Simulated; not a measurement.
# Nb6Sn2, a composed functional: a self-consistent calculation at fixed positions

Program: an electronic-structure code (development build), plane waves with its own PAW datasets. The cell is a known structure type with other elements put in, at an estimated volume. It was generated, and needn't be a real material.

## Input

Lengths are in Å, energies in eV and positions fractional. Keys for the starting density, mixing and convergence are left out.

```yaml
crystal:
  lattice:
    - [5.09600192, 0.0, 0.0]
    - [0.0, 5.09600192, 0.0]
    - [0.0, 0.0, 5.09600192]
  atoms:
    - { symbol: Nb, position: [0.25, 0.0, 0.5] }
    - { symbol: Nb, position: [0.5, 0.75, 0.0] }
    - { symbol: Nb, position: [0.75, 0.0, 0.5] }
    - { symbol: Nb, position: [0.5, 0.25, 0.0] }
    - { symbol: Nb, position: [0.0, 0.5, 0.75] }
    - { symbol: Nb, position: [0.0, 0.5, 0.25] }
    - { symbol: Sn, position: [0.0, 0.0, 0.0] }
    - { symbol: Sn, position: [0.5, 0.5, 0.5] }
kpoints:
  mp_grid: { grid: [4, 4, 4], shift: [0.5, 0.5, 0.5] }
magnetization:
  spin_polarized: false
scf:
  occupations: { method: fermi_dirac, width: 0.0655 }
  lower_state_search: "off"
hamiltonian:
  pseudopotentials: { kind: paw }
  xc:
    exchange: { pbe: { weight: 1.0, kappa: 0.512, mu: 0.2211 } }
    correlation: lyp
basis:
  ecutwfc: 420
```

## Result

- Free energy: -39288.2707 eV per cell, -4911.0338 eV per atom (its zero depends on the PAW datasets)
- Energy extrapolated to zero smearing: -39288.2001 eV per cell
- Valence electrons: 106
- k-points at the start of the run: 4
- Spin: not polarised

Electrons near each atom are the smooth valence density's integral over a sphere (radii in Å: Nb 1.40, Sn 1.40). The spheres may overlap, only waves up to 11 Å⁻¹ are summed, and the values aren't ionic charges.

| Atom | Electrons |
|---|---|
| Nb 1 | 11.75 |
| Nb 2 | 11.75 |
| Nb 3 | 11.75 |
| Nb 4 | 11.75 |
| Nb 5 | 11.75 |
| Nb 6 | 11.75 |
| Sn 7 | 12.89 |
| Sn 8 | 12.89 |

Long-wave Fourier components of the smooth valence density, as its integral over the cell times exp(-iG·r), in electrons:

| h k l | d, Å | Re | Im |
|---|---|---|---|
| 0 1 1 | 3.603 | 2.44 | 0.00 |
| 0 1 -1 | 3.603 | 2.44 | 0.00 |
| 1 0 1 | 3.603 | 2.44 | 0.00 |
| 1 0 -1 | 3.603 | 2.44 | 0.00 |
| 1 1 0 | 3.603 | 2.44 | 0.00 |
| 1 -1 0 | 3.603 | 2.44 | 0.00 |
| 0 0 2 | 2.548 | 25.2 | 0.00 |
| 0 2 0 | 2.548 | 25.2 | 0.00 |
| 2 0 0 | 2.548 | 25.2 | 0.00 |
| 0 1 2 | 2.279 | 18.7 | 0.00 |
| 0 1 -2 | 2.279 | 18.7 | 0.00 |
| 0 2 1 | 2.279 | -18.7 | 0.00 |
| 0 2 -1 | 2.279 | -18.7 | 0.00 |
| 1 0 2 | 2.279 | -18.7 | 0.00 |

This state isn't known to be the ground state.
